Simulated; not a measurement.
# PbSe, PBE: a self-consistent calculation at fixed positions

Program: an electronic-structure code (development build), plane waves with its own PAW datasets. The cell is a known structure type with other elements put in, then strained and with its atoms displaced. It was generated, and needn't be a real material.

## Input

Lengths are in Å, energies in eV and positions fractional. Keys for the starting density, mixing and convergence are left out.

```yaml
crystal:
  lattice:
    - [-0.004416, 3.130766, 3.129922]
    - [3.124633, -0.012212, 3.137718]
    - [3.106156, 3.120084, 0.006265]
  atoms:
    - { symbol: Pb, position: [0.053753, 0.939506, 0.892815] }
    - { symbol: Se, position: [0.386799, 0.538163, 0.566876] }
kpoints:
  mp_grid: { grid: [5, 5, 5], shift: [0.5, 0.5, 0.5] }
magnetization:
  spin_polarized: false
scf:
  occupations: { method: fermi_dirac }
  lower_state_search: "off"
hamiltonian:
  pseudopotentials: { kind: paw }
  xc: pbe
basis:
  ecutwfc: 420
```

## Result

- Free energy: -17375.2164 eV per cell, -8687.6082 eV per atom (its zero depends on the PAW datasets)
- Energy extrapolated to zero smearing: -17375.2164 eV per cell
- Valence electrons: 30
- k-points at the start of the run: 63
- Spin: not polarised

Electrons near each atom are the smooth valence density's integral over a sphere (radii in Å: Pb 1.40, Se 1.40). The spheres may overlap, only waves up to 11 Å⁻¹ are summed, and the values aren't ionic charges.

| Atom | Electrons |
|---|---|
| Pb 1 | 12.13 |
| Se 2 | 15.22 |

Long-wave Fourier components of the smooth valence density, as its integral over the cell times exp(-iG·r), in electrons:

| h k l | d, Å | Re | Im |
|---|---|---|---|
| 0 1 0 | 3.625 | -3.61 | 6.13 |
| 1 0 0 | 3.613 | -0.86 | -10.8 |
| 1 1 1 | 3.606 | -5.46 | 5.12 |
| 0 0 1 | 3.597 | -4.15 | 10.4 |
| 1 0 1 | 3.131 | 18.1 | 5.80 |
| 1 1 0 | 3.131 | 17.8 | 5.43 |
| 0 1 1 | 3.118 | 12.7 | -0.33 |
| 1 -1 0 | 2.217 | 8.77 | 3.68 |
| 0 1 -1 | 2.215 | 13.3 | 0.05 |
| 1 2 1 | 2.214 | 10.7 | 2.83 |
| 2 1 1 | 2.213 | 11.0 | 7.80 |
| 1 0 -1 | 2.204 | 6.28 | 3.46 |
| 1 1 2 | 2.201 | 8.84 | 1.83 |
| 1 -1 1 | 1.892 | -2.41 | -3.91 |

This state isn't known to be the ground state.
